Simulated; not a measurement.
# Au2ErSi2, PBE: a self-consistent calculation at fixed positions

Program: an electronic-structure code (development build), plane waves with its own PAW datasets. The cell is strained, with displaced atoms. It was generated, and needn't be a real material.

## Input

Lengths are in Å, energies in eV and positions fractional. Keys for the starting density, mixing and convergence are left out.

```yaml
crystal:
  lattice:
    - [0.011141, 4.240435, 0.015606]
    - [4.159634, 0.011141, -0.01256]
    - [2.100437, 2.107089, -5.093884]
  atoms:
    - { symbol: Au, position: [0.744867, 0.277047, 0.480061] }
    - { symbol: Au, position: [0.265577, 0.746713, 0.512239] }
    - { symbol: Er, position: [0.972425, 0.985117, 0.024868] }
    - { symbol: Si, position: [0.376878, 0.36774, 0.22151] }
    - { symbol: Si, position: [0.626815, 0.61878, 0.793779] }
kpoints:
  mp_grid: { grid: [5, 5, 4], shift: [0.0, 0.0, 0.0] }
magnetization:
  spin_polarized: false
scf:
  occupations: { method: fermi_dirac }
  lower_state_search: "off"
hamiltonian:
  pseudopotentials: { kind: paw }
  xc: pbe
basis:
  ecutwfc: 420
```

## Result

- Free energy: -39658.8511 eV per cell, -7931.7702 eV per atom (its zero depends on the PAW datasets)
- Energy extrapolated to zero smearing: -39658.5651 eV per cell
- Valence electrons: 68
- k-points at the start of the run: 51
- Spin: not polarised

Electrons near each atom are the smooth valence density's integral over a sphere (radii in Å: Au 1.40, Er 1.40, Si 1.40). The spheres may overlap, only waves up to 11 Å⁻¹ are summed, and the values aren't ionic charges.

| Atom | Electrons |
|---|---|
| Au 1 | 18.08 |
| Au 2 | 18.07 |
| Er 3 | 20.01 |
| Si 4 | 3.79 |
| Si 5 | 3.65 |

Long-wave Fourier components of the smooth valence density, as its integral over the cell times exp(-iG·r), in electrons:

| h k l | d, Å | Re | Im |
|---|---|---|---|
| 0 0 1 | 5.095 | -12.0 | -3.73 |
| 1 0 0 | 3.925 | 12.0 | 3.02 |
| 1 0 1 | 3.905 | 18.2 | 0.45 |
| 0 1 1 | 3.859 | 13.3 | -1.03 |
| 0 1 0 | 3.843 | 11.3 | 1.66 |
| 1 1 1 | 2.977 | -6.71 | 3.51 |
| 1 -1 0 | 2.962 | -6.41 | 0.07 |
| 1 0 -1 | 2.661 | 12.5 | 4.41 |
| 1 0 2 | 2.642 | 8.05 | -1.98 |
| 0 1 2 | 2.639 | 15.5 | -2.97 |
| 0 1 -1 | 2.623 | 17.4 | 2.93 |
| 1 1 0 | 2.572 | 32.5 | 1.28 |
| 1 -1 -1 | 2.571 | 32.9 | 3.40 |
| 1 1 2 | 2.570 | 33.3 | -1.80 |

This state isn't known to be the ground state.
